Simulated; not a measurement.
# S4SnCdCu2, a composed functional: a self-consistent calculation at fixed positions

Program: an electronic-structure code (development build), plane waves with its own PAW datasets. The cell is a known structure type with other elements put in, at an estimated volume. It was generated, and needn't be a real material.

## Input

Lengths are in Å, energies in eV and positions fractional. Keys for the starting density, mixing and convergence are left out.

```yaml
crystal:
  lattice:
    - [0.0, 5.60421387, 0.0]
    - [5.60421387, 0.0, 0.0]
    - [2.80210743, 2.80210743, -5.47764638]
  atoms:
    - { symbol: S, position: [0.39975, 0.39975, 0.7247] }
    - { symbol: S, position: [0.60025, 0.12445, 0.2753] }
    - { symbol: S, position: [0.87555, 0.87555, 0.7247] }
    - { symbol: S, position: [0.12445, 0.60025, 0.2753] }
    - { symbol: Sn, position: [0.5, 0.5, 0.0] }
    - { symbol: Cd, position: [0.0, 0.0, 0.0] }
    - { symbol: Cu, position: [0.75, 0.25, 0.5] }
    - { symbol: Cu, position: [0.25, 0.75, 0.5] }
kpoints:
  mp_grid: { grid: [4, 4, 4], shift: [0.0, 0.0, 0.0] }
magnetization:
  spin_polarized: false
scf:
  occupations: { method: gaussian, width: 0.0113 }
  lower_state_search: "off"
hamiltonian:
  pseudopotentials: { kind: paw }
  xc: { exchange: pbe, correlation: pbe }
basis:
  ecutwfc: 420
```

## Result

- Free energy: -31140.5574 eV per cell, -3892.5697 eV per atom (its zero depends on the PAW datasets)
- Energy extrapolated to zero smearing: -31140.5574 eV per cell
- Valence electrons: 96
- k-points at the start of the run: 13
- Spin: not polarised

Electrons near each atom are the smooth valence density's integral over a sphere (radii in Å: S 1.32, Sn 1.40, Cd 1.40, Cu 1.40). The spheres may overlap, only waves up to 11 Å⁻¹ are summed, and the values aren't ionic charges.

| Atom | Electrons |
|---|---|
| S 1 | 5.42 |
| S 2 | 5.42 |
| S 3 | 5.42 |
| S 4 | 5.42 |
| Sn 5 | 12.36 |
| Cd 6 | 18.69 |
| Cu 7 | 18.66 |
| Cu 8 | 18.66 |

Long-wave Fourier components of the smooth valence density, as its integral over the cell times exp(-iG·r), in electrons:

| h k l | d, Å | Re | Im |
|---|---|---|---|
| 0 0 1 | 5.478 | -8.86 | 0.00 |
| 0 1 1 | 4.989 | 5.06 | 0.00 |
| 1 0 1 | 4.989 | 5.06 | 0.00 |
| 0 1 0 | 4.989 | 5.06 | 0.00 |
| 1 0 0 | 4.989 | 5.06 | 0.00 |
| 1 1 1 | 3.963 | -6.82 | 0.00 |
| 1 -1 0 | 3.963 | -6.82 | 0.00 |
| 1 1 0 | 3.211 | 52.6 | 11.6 |
| 1 1 2 | 3.211 | 52.6 | -11.6 |
| 1 -1 -1 | 3.211 | 52.6 | -11.6 |
| 1 -1 1 | 3.211 | 52.6 | 11.6 |
| 0 1 2 | 3.059 | 6.17 | 0.00 |
| 1 0 2 | 3.059 | 6.17 | 0.00 |
| 1 0 -1 | 3.059 | 6.17 | 0.00 |

This state isn't known to be the ground state.
